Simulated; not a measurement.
# K4HgP2, HSE06: a self-consistent calculation at fixed positions

Program: an electronic-structure code (development build), plane waves with its own PAW datasets. The cell matches entry 7222949 of the Crystallography Open Database, at 1.007 times its volume per atom.

## Input

Lengths are in Å, energies in eV and positions fractional. Keys for the starting density, mixing and convergence are left out.

```yaml
crystal:
  lattice:
    - [2.842296, 4.923001, 0.0]
    - [-2.842296, 4.923001, 0.0]
    - [0.0, -3.281997, 9.013882]
  atoms:
    - { symbol: K, position: [0.3891, 0.3891, 0.1673] }
    - { symbol: K, position: [0.6109, 0.6109, 0.8327] }
    - { symbol: Hg, position: [0.0, 0.0, 0.0] }
    - { symbol: P, position: [0.0883, 0.0883, 0.2649] }
    - { symbol: P, position: [0.9117, 0.9117, 0.7351] }
    - { symbol: K, position: [0.208, 0.208, 0.624] }
    - { symbol: K, position: [0.792, 0.792, 0.376] }
kpoints:
  mp_grid: { grid: [3, 3, 1], shift: [0, 0, 0] }
magnetization:
  spin_polarized: false
scf:
  occupations: { method: fermi_dirac }
hamiltonian:
  pseudopotentials: { kind: paw }
  xc: hse06
basis:
  ecutwfc: 420
```

## Result

The hybrid ran on the mesh above. Its free energy and density were then corrected to a 4×4×2 mesh, by adding the change that a PBE run showed between the two meshes.

- Free energy: -21486.5251 eV per cell, -3069.5036 eV per atom (its zero depends on the PAW datasets)
- Valence electrons: 66
- k-points at the start of the run: 4
- Spin: not polarised

Electrons near each atom are the smooth valence density's integral over a sphere (radii in Å: K 1.40, Hg 1.40, P 1.39). The spheres may overlap, only waves up to 11 Å⁻¹ are summed, and the values aren't ionic charges.

| Atom | Electrons |
|---|---|
| K 1 | 7.83 |
| K 2 | 7.83 |
| Hg 3 | 18.76 |
| P 4 | 4.41 |
| P 5 | 4.41 |
| K 6 | 7.83 |
| K 7 | 7.83 |

Long-wave Fourier components of the smooth valence density, as its integral over the cell times exp(-iG·r), in electrons:

| h k l | d, Å | Re | Im |
|---|---|---|---|
| 0 0 1 | 9.014 | 14.4 | 0.00 |
| 0 1 0 | 4.843 | 15.8 | 0.00 |
| 1 0 0 | 4.843 | 15.8 | 0.00 |
| 1 1 -1 | 4.843 | 15.8 | 0.00 |
| 0 1 -1 | 4.626 | 10.1 | 0.00 |
| 1 1 0 | 4.626 | 10.1 | 0.00 |
| 1 0 -1 | 4.626 | 10.1 | 0.00 |
| 0 0 2 | 4.507 | 2.31 | 0.00 |
| 0 1 1 | 3.980 | 5.90 | 0.00 |
| 1 0 1 | 3.980 | 5.90 | 0.00 |
| 1 1 -2 | 3.980 | 5.90 | 0.00 |
| 0 1 -2 | 3.641 | 31.9 | 0.00 |
| 1 0 -2 | 3.641 | 31.9 | 0.00 |
| 1 1 1 | 3.641 | 31.9 | 0.00 |

This state isn't known to be the ground state.
